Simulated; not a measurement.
# Mo2Sm2Ge2, PBE: a self-consistent calculation at fixed positions

Program: an electronic-structure code (development build), plane waves with its own PAW datasets. The cell is a known structure type with other elements put in, then strained and with its atoms displaced. It was generated, and needn't be a real material.

## Input

Lengths are in Å, energies in eV and positions fractional. Keys for the starting density, mixing and convergence are left out.

```yaml
crystal:
  lattice:
    - [4.016045, -0.023734, 0.02774]
    - [-0.023734, 4.09963, 0.010101]
    - [0.05275, 0.019208, 7.784547]
  atoms:
    - { symbol: Mo, position: [0.729507, 0.253539, 0.019757] }
    - { symbol: Mo, position: [0.258429, 0.75193, 0.996472] }
    - { symbol: Sm, position: [0.25402, 0.226175, 0.661305] }
    - { symbol: Sm, position: [0.733693, 0.786105, 0.325059] }
    - { symbol: Ge, position: [0.265108, 0.266303, 0.308962] }
    - { symbol: Ge, position: [0.791959, 0.761739, 0.68057] }
kpoints:
  mp_grid: { grid: [5, 5, 3], shift: [0.0, 0.5, 0.5] }
magnetization:
  spin_polarized: false
scf:
  occupations: { method: fermi_dirac }
  lower_state_search: "off"
hamiltonian:
  pseudopotentials: { kind: paw }
  xc: pbe
basis:
  ecutwfc: 420
```

## Result

- Free energy: -34981.9760 eV per cell, -5830.3293 eV per atom (its zero depends on the PAW datasets)
- Energy extrapolated to zero smearing: -34981.2530 eV per cell
- Valence electrons: 88
- k-points at the start of the run: 38
- Spin: not polarised

Electrons near each atom are the smooth valence density's integral over a sphere (radii in Å: Mo 1.40, Sm 1.40, Ge 1.40). The spheres may overlap, only waves up to 11 Å⁻¹ are summed, and the values aren't ionic charges.

| Atom | Electrons |
|---|---|
| Mo 1 | 12.41 |
| Mo 2 | 12.40 |
| Sm 3 | 13.85 |
| Sm 4 | 13.87 |
| Ge 5 | 13.07 |
| Ge 6 | 13.02 |

Long-wave Fourier components of the smooth valence density, as its integral over the cell times exp(-iG·r), in electrons:

| h k l | d, Å | Re | Im |
|---|---|---|---|
| 0 0 1 | 7.784 | 0.86 | -2.24 |
| 0 1 0 | 4.099 | 3.78 | -0.12 |
| 1 0 0 | 4.016 | -1.35 | -0.44 |
| 0 0 2 | 3.892 | -7.34 | -3.92 |
| 0 1 1 | 3.635 | -5.37 | 1.26 |
| 0 1 -1 | 3.620 | 1.62 | -0.77 |
| 1 0 1 | 3.589 | -2.18 | 4.49 |
| 1 0 -1 | 3.549 | -1.53 | -4.15 |
| 1 -1 0 | 2.886 | 20.1 | -1.30 |
| 1 1 0 | 2.852 | -19.8 | 5.28 |
| 0 1 2 | 2.830 | -3.66 | -0.79 |
| 0 1 -2 | 2.815 | 0.74 | 0.72 |
| 1 0 2 | 2.814 | -0.08 | -3.13 |
| 1 0 -2 | 2.776 | -3.24 | 2.36 |

This state isn't known to be the ground state.
